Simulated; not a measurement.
# LuH6, r2SCAN: a self-consistent calculation at fixed positions

Program: an electronic-structure code (development build), plane waves with its own PAW datasets. The system is an isolated atom, molecule or cluster in a periodic box.

## Input

Lengths are in Å, energies in eV and positions fractional. Keys for the starting density, mixing and convergence are left out.

```yaml
crystal:
  lattice:
    - [11.989906, 0.0, 0.0]
    - [0.0, 11.957806, 0.0]
    - [0.0, 0.0, 12.381259]
  atoms:
    - { symbol: Lu, position: [0.49976896, 0.512702743, 0.493586943] }
    - { symbol: H, position: [0.482382616, 0.481872036, 0.671506325] }
    - { symbol: H, position: [0.33921576, 0.422899024, 0.464037028] }
    - { symbol: H, position: [0.519024195, 0.544633003, 0.328493675] }
    - { symbol: H, position: [0.66078424, 0.591007144, 0.523323554] }
    - { symbol: H, position: [0.58041426, 0.340126377, 0.485139496] }
    - { symbol: H, position: [0.418084542, 0.659873623, 0.517439313] }
kpoints:
  mp_grid: { grid: [1, 1, 1], shift: [0.0, 0.0, 0.0] }
magnetization:
  spin_polarized: true
scf:
  occupations: { method: methfessel_paxton, width: 0.1963 }
hamiltonian:
  pseudopotentials: { kind: paw }
  xc: r2scan
basis:
  ecutwfc: 500
```

## Result

- Free energy: -14830.8130 eV per cell, -2118.6876 eV per atom (its zero depends on the PAW datasets)
- Energy extrapolated to zero smearing: -14830.8155 eV per cell
- Valence electrons: 31
- k-points at the start of the run: 1
- Spin: collinear
- Total spin moment of the cell: about 3.0 μB

Electrons near each atom are the smooth valence density's integral over a sphere (radii in Å: Lu 1.40, H 0.66). The spheres may overlap, only waves up to 11 Å⁻¹ are summed, and the values aren't ionic charges. The spin moments are the program's own, from other spheres that don't overlap.

| Atom | Electrons | Spin moment, μB |
|---|---|---|
| Lu 1 | 22.79 | 0.01 |
| H 2 | 0.52 | 0.47 |
| H 3 | 0.53 | 0.42 |
| H 4 | 0.58 | 0.29 |
| H 5 | 0.55 | 0.36 |
| H 6 | 0.51 | 0.51 |
| H 7 | 0.59 | 0.26 |

Long-wave Fourier components of the smooth valence density, as its integral over the cell times exp(-iG·r), in electrons:

| h k l | d, Å | Re | Im |
|---|---|---|---|
| 0 0 1 | 12.381 | -29.0 | -1.08 |
| 1 0 0 | 11.990 | -28.8 | -0.06 |
| 0 1 0 | 11.958 | -28.7 | 2.27 |
| 1 0 1 | 8.613 | 26.9 | 1.07 |
| 1 0 -1 | 8.613 | 27.0 | -0.96 |
| 0 1 1 | 8.601 | 26.9 | -1.09 |
| 0 1 -1 | 8.601 | 26.8 | -3.15 |
| 1 1 0 | 8.467 | 26.8 | -2.08 |
| 1 -1 0 | 8.467 | 27.0 | 2.21 |
| 1 1 1 | 6.989 | -25.3 | 1.02 |
| 1 1 -1 | 6.989 | -25.0 | 2.86 |
| 1 -1 1 | 6.989 | -25.0 | -3.09 |
| 1 -1 -1 | 6.989 | -25.4 | -1.04 |
| 0 0 2 | 6.191 | 24.6 | 1.91 |

This state isn't known to be the ground state.
